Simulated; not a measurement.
# NiO, PBE: a self-consistent calculation at fixed positions

Program: an electronic-structure code (development build), plane waves with its own PAW datasets. The system is an isolated atom, molecule or cluster in a periodic box.

## Input

Lengths are in Å, energies in eV and positions fractional. Keys for the starting density, mixing and convergence are left out.

```yaml
crystal:
  lattice:
    - [7.904935, 0.0, 0.0]
    - [0.0, 5.775695, 0.0]
    - [0.0, 0.0, 11.541212]
  atoms:
    - { symbol: Ni, position: [0.195507, 0.099141, 0.58155] }
    - { symbol: O, position: [0.377857, 0.181559, 0.398271] }
kpoints:
  mp_grid: { grid: [1, 1, 1], shift: [0.0, 0.0, 0.0] }
magnetization:
  spin_polarized: false
scf:
  occupations: { method: fermi_dirac }
  lower_state_search: "off"
hamiltonian:
  pseudopotentials: { kind: paw }
  xc: pbe
basis:
  ecutwfc: 420
```

## Result

- Free energy: -6397.7932 eV per cell, -3198.8966 eV per atom (its zero depends on the PAW datasets)
- Energy extrapolated to zero smearing: -6397.5646 eV per cell
- Valence electrons: 24
- k-points at the start of the run: 1
- Spin: not polarised

Electrons near each atom are the smooth valence density's integral over a sphere (radii in Å: Ni 1.38, O 0.95). The spheres may overlap, only waves up to 11 Å⁻¹ are summed, and the values aren't ionic charges.

| Atom | Electrons |
|---|---|
| Ni 1 | 16.70 |
| O 2 | 5.15 |

Long-wave Fourier components of the smooth valence density, as its integral over the cell times exp(-iG·r), in electrons:

| h k l | d, Å | Re | Im |
|---|---|---|---|
| 0 0 1 | 11.541 | -20.0 | 4.73 |
| 1 0 0 | 7.905 | 1.29 | -20.1 |
| 1 0 1 | 6.522 | 3.76 | 22.0 |
| 1 0 -1 | 6.522 | -6.64 | 11.7 |
| 0 1 0 | 5.776 | 15.5 | -14.7 |
| 0 0 2 | 5.771 | 10.2 | -8.43 |
| 0 1 1 | 5.165 | -11.6 | 17.1 |
| 0 1 -1 | 5.165 | -14.7 | 7.24 |
| 1 1 0 | 4.663 | -9.39 | -13.0 |
| 1 -1 0 | 4.663 | 14.6 | -14.0 |
| 1 0 2 | 4.661 | -7.41 | -16.9 |
| 1 0 -2 | 4.661 | 10.6 | -0.67 |
| 1 1 1 | 4.324 | 16.0 | 12.1 |
| 1 1 -1 | 4.324 | -0.65 | 10.6 |

This state isn't known to be the ground state.
